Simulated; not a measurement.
# Ni2NdGe2, LDA: a self-consistent calculation at fixed positions

Program: an electronic-structure code (development build), plane waves with its own PAW datasets. The cell is a known structure type with other elements put in, then strained and with its atoms displaced. It was generated, and needn't be a real material.

## Input

Lengths are in Å, energies in eV and positions fractional. Keys for the starting density, mixing and convergence are left out.

```yaml
crystal:
  lattice:
    - [0.001322, 4.029217, 0.006058]
    - [4.03235, 0.001322, -0.003648]
    - [2.021188, 2.008041, -4.806646]
  atoms:
    - { symbol: Ni, position: [0.782748, 0.239216, 0.49037] }
    - { symbol: Ni, position: [0.219604, 0.758055, 0.508086] }
    - { symbol: Nd, position: [0.073273, 0.023672, 0.01952] }
    - { symbol: Ge, position: [0.36357, 0.353118, 0.289108] }
    - { symbol: Ge, position: [0.601637, 0.623977, 0.757368] }
kpoints:
  mp_grid: { grid: [5, 5, 4], shift: [0.5, 0.0, 0.5] }
magnetization:
  spin_polarized: false
scf:
  occupations: { method: fermi_dirac }
  lower_state_search: "off"
hamiltonian:
  pseudopotentials: { kind: paw }
  xc: lda
basis:
  ecutwfc: 420
```

## Result

- Free energy: -27123.9566 eV per cell, -5424.7913 eV per atom (its zero depends on the PAW datasets)
- Energy extrapolated to zero smearing: -27123.6593 eV per cell
- Valence electrons: 78
- k-points at the start of the run: 50
- Spin: not polarised

Electrons near each atom are the smooth valence density's integral over a sphere (radii in Å: Ni 1.38, Nd 1.40, Ge 1.40). The spheres may overlap, only waves up to 11 Å⁻¹ are summed, and the values aren't ionic charges.

| Atom | Electrons |
|---|---|
| Ni 1 | 18.08 |
| Ni 2 | 18.05 |
| Nd 3 | 11.65 |
| Ge 4 | 13.61 |
| Ge 5 | 13.34 |

Long-wave Fourier components of the smooth valence density, as its integral over the cell times exp(-iG·r), in electrons:

| h k l | d, Å | Re | Im |
|---|---|---|---|
| 0 0 1 | 4.808 | -24.3 | -1.05 |
| 0 1 1 | 3.721 | -10.2 | -1.21 |
| 1 0 0 | 3.720 | -2.46 | -5.52 |
| 0 1 0 | 3.716 | -4.27 | -2.27 |
| 1 0 1 | 3.712 | -10.4 | -4.13 |
| 1 1 1 | 2.851 | -3.30 | -3.55 |
| 1 -1 0 | 2.849 | -1.26 | -0.76 |
| 1 0 -1 | 2.512 | 11.1 | 1.69 |
| 0 1 2 | 2.511 | 22.3 | -4.86 |
| 0 1 -1 | 2.507 | 18.6 | 2.91 |
| 1 0 2 | 2.505 | 20.5 | -5.93 |
| 1 -1 -1 | 2.455 | 28.0 | -1.38 |
| 1 1 0 | 2.453 | 27.6 | -2.79 |
| 1 1 2 | 2.451 | 24.6 | -2.99 |

This state isn't known to be the ground state.
